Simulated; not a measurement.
# F2S2Ni3Se4Al2Cd, PBE: a self-consistent calculation at fixed positions

Program: an electronic-structure code (development build), plane waves with its own PAW datasets. The cell is a stack of two films. It was generated, and needn't be a real material.

## Input

Lengths are in Å, energies in eV and positions fractional. Keys for the starting density, mixing and convergence are left out.

```yaml
crystal:
  lattice:
    - [5.534308, -0.052809, 0.025846]
    - [0.052579, -5.493571, 0.139982]
    - [0.046823, -0.254699, 10.054507]
  atoms:
    - { symbol: F, position: [0.316658, 0.860662, 0.253632] }
    - { symbol: S, position: [0.267058, 0.282175, 0.063637] }
    - { symbol: S, position: [0.799147, 0.923949, 0.107766] }
    - { symbol: Ni, position: [0.532264, 0.627141, 0.085471], spin: 2.0 }
    - { symbol: Ni, position: [0.3079, 0.363214, 0.248329], spin: 2.0 }
    - { symbol: Ni, position: [0.033988, 0.617151, 0.085514], spin: 2.0 }
    - { symbol: F, position: [0.768342, 0.365867, 0.242974] }
    - { symbol: Se, position: [0.37829, 0.736479, 0.911323] }
    - { symbol: Se, position: [0.892555, 0.699624, 0.618571] }
    - { symbol: Se, position: [0.839493, 0.200234, 0.901882] }
    - { symbol: Se, position: [0.333686, 0.238314, 0.604123] }
    - { symbol: Al, position: [0.115256, 0.967972, 0.765469] }
    - { symbol: Al, position: [0.122401, 0.468227, 0.44022] }
    - { symbol: Cd, position: [0.588402, 0.980175, 0.462715] }
kpoints:
  mp_grid: { grid: [3, 4, 2], shift: [0.5, 0.5, 0.5] }
magnetization:
  spin_polarized: true
scf:
  occupations: { method: fermi_dirac }
hamiltonian:
  pseudopotentials: { kind: paw }
  xc: pbe
total_charge: -1
basis:
  ecutwfc: 420
```

## Result

- Free energy: -52136.4470 eV per cell, -3724.0319 eV per atom (its zero depends on the PAW datasets)
- Energy extrapolated to zero smearing: -52136.2772 eV per cell
- Valence electrons: 171
- k-points at the start of the run: 12
- Spin: collinear, with every site's spin moment under 0.01 μB

Electrons near each atom are the smooth valence density's integral over a sphere (radii in Å: F 0.96, S 1.32, Ni 1.38, Se 1.40, Al 1.40, Cd 1.40). The spheres may overlap, only waves up to 11 Å⁻¹ are summed, and the values aren't ionic charges.

| Atom | Electrons |
|---|---|
| F 1 | 6.58 |
| S 2 | 5.58 |
| S 3 | 5.32 |
| Ni 4 | 17.99 |
| Ni 5 | 17.91 |
| Ni 6 | 17.68 |
| F 7 | 6.58 |
| Se 8 | 15.40 |
| Se 9 | 15.04 |
| Se 10 | 14.91 |
| Se 11 | 15.22 |
| Al 12 | 2.21 |
| Al 13 | 2.10 |
| Cd 14 | 18.63 |

Long-wave Fourier components of the smooth valence density, as its integral over the cell times exp(-iG·r), in electrons:

| h k l | d, Å | Re | Im |
|---|---|---|---|
| 0 0 1 | 10.044 | 21.3 | -20.9 |
| 1 0 0 | 5.533 | -17.8 | -9.77 |
| 0 1 0 | 5.487 | -14.1 | 10.1 |
| 0 0 2 | 5.022 | 20.2 | -29.0 |
| 0 1 1 | 4.922 | -29.1 | 34.7 |
| 1 0 1 | 4.864 | -2.60 | 9.02 |
| 1 0 -1 | 4.829 | 20.1 | -16.7 |
| 0 1 -1 | 4.716 | -26.6 | -1.12 |
| 1 1 0 | 3.933 | -19.6 | 15.1 |
| 1 -1 0 | 3.860 | -4.11 | 13.9 |
| 0 1 2 | 3.802 | 28.1 | 48.6 |
| 1 0 2 | 3.735 | -13.9 | 4.97 |
| 1 1 1 | 3.717 | 49.7 | -17.2 |
| 1 0 -2 | 3.703 | -0.70 | 27.8 |

This state isn't known to be the ground state.
